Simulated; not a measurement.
# NAuCa3, r2SCAN: a self-consistent calculation at fixed positions

Program: an electronic-structure code (development build), plane waves with its own PAW datasets. The cell matches entry 1510068 of the Crystallography Open Database, at 0.977 times its volume per atom.

## Input

Lengths are in Å, energies in eV and positions fractional. Keys for the starting density, mixing and convergence are left out.

```yaml
crystal:
  lattice:
    - [4.783669, 0.0, 0.0]
    - [0.0, 4.783669, 0.0]
    - [0.0, 0.0, 4.783669]
  atoms:
    - { symbol: "N", position: [0.5, 0.5, 0.5] }
    - { symbol: Au, position: [0.0, 0.0, 0.0] }
    - { symbol: Ca, position: [0.0, 0.5, 0.5] }
    - { symbol: Ca, position: [0.5, 0.0, 0.5] }
    - { symbol: Ca, position: [0.5, 0.5, 0.0] }
kpoints:
  mp_grid: { grid: [4, 4, 4], shift: [0.5, 0.5, 0.5] }
magnetization:
  spin_polarized: false
scf:
  occupations: { method: fermi_dirac }
  lower_state_search: "off"
hamiltonian:
  pseudopotentials: { kind: paw }
  xc: r2scan
basis:
  ecutwfc: 500
```

## Result

- Free energy: -19017.6585 eV per cell, -3803.5317 eV per atom (its zero depends on the PAW datasets)
- Energy extrapolated to zero smearing: -19017.6128 eV per cell
- Valence electrons: 54
- k-points at the start of the run: 4
- Spin: not polarised

Electrons near each atom are the smooth valence density's integral over a sphere (radii in Å: N 1.02, Au 1.40, Ca 1.40). The spheres may overlap, only waves up to 11 Å⁻¹ are summed, and the values aren't ionic charges.

| Atom | Electrons |
|---|---|
| N 1 | 4.84 |
| Au 2 | 17.82 |
| Ca 3 | 8.55 |
| Ca 4 | 8.55 |
| Ca 5 | 8.55 |

Long-wave Fourier components of the smooth valence density, as its integral over the cell times exp(-iG·r), in electrons:

| h k l | d, Å | Re | Im |
|---|---|---|---|
| 0 0 1 | 4.784 | 3.47 | 0.00 |
| 0 1 0 | 4.784 | 3.47 | 0.00 |
| 1 0 0 | 4.784 | 3.47 | 0.00 |
| 0 1 1 | 3.383 | 10.8 | 0.00 |
| 0 1 -1 | 3.383 | 10.8 | 0.00 |
| 1 0 1 | 3.383 | 10.8 | 0.00 |
| 1 0 -1 | 3.383 | 10.8 | 0.00 |
| 1 1 0 | 3.383 | 10.8 | 0.00 |
| 1 -1 0 | 3.383 | 10.8 | 0.00 |
| 1 1 1 | 2.762 | 23.2 | 0.00 |
| 1 1 -1 | 2.762 | 23.2 | 0.00 |
| 1 -1 1 | 2.762 | 23.2 | 0.00 |
| 1 -1 -1 | 2.762 | 23.2 | 0.00 |
| 0 0 2 | 2.392 | 25.6 | 0.00 |

This state isn't known to be the ground state.
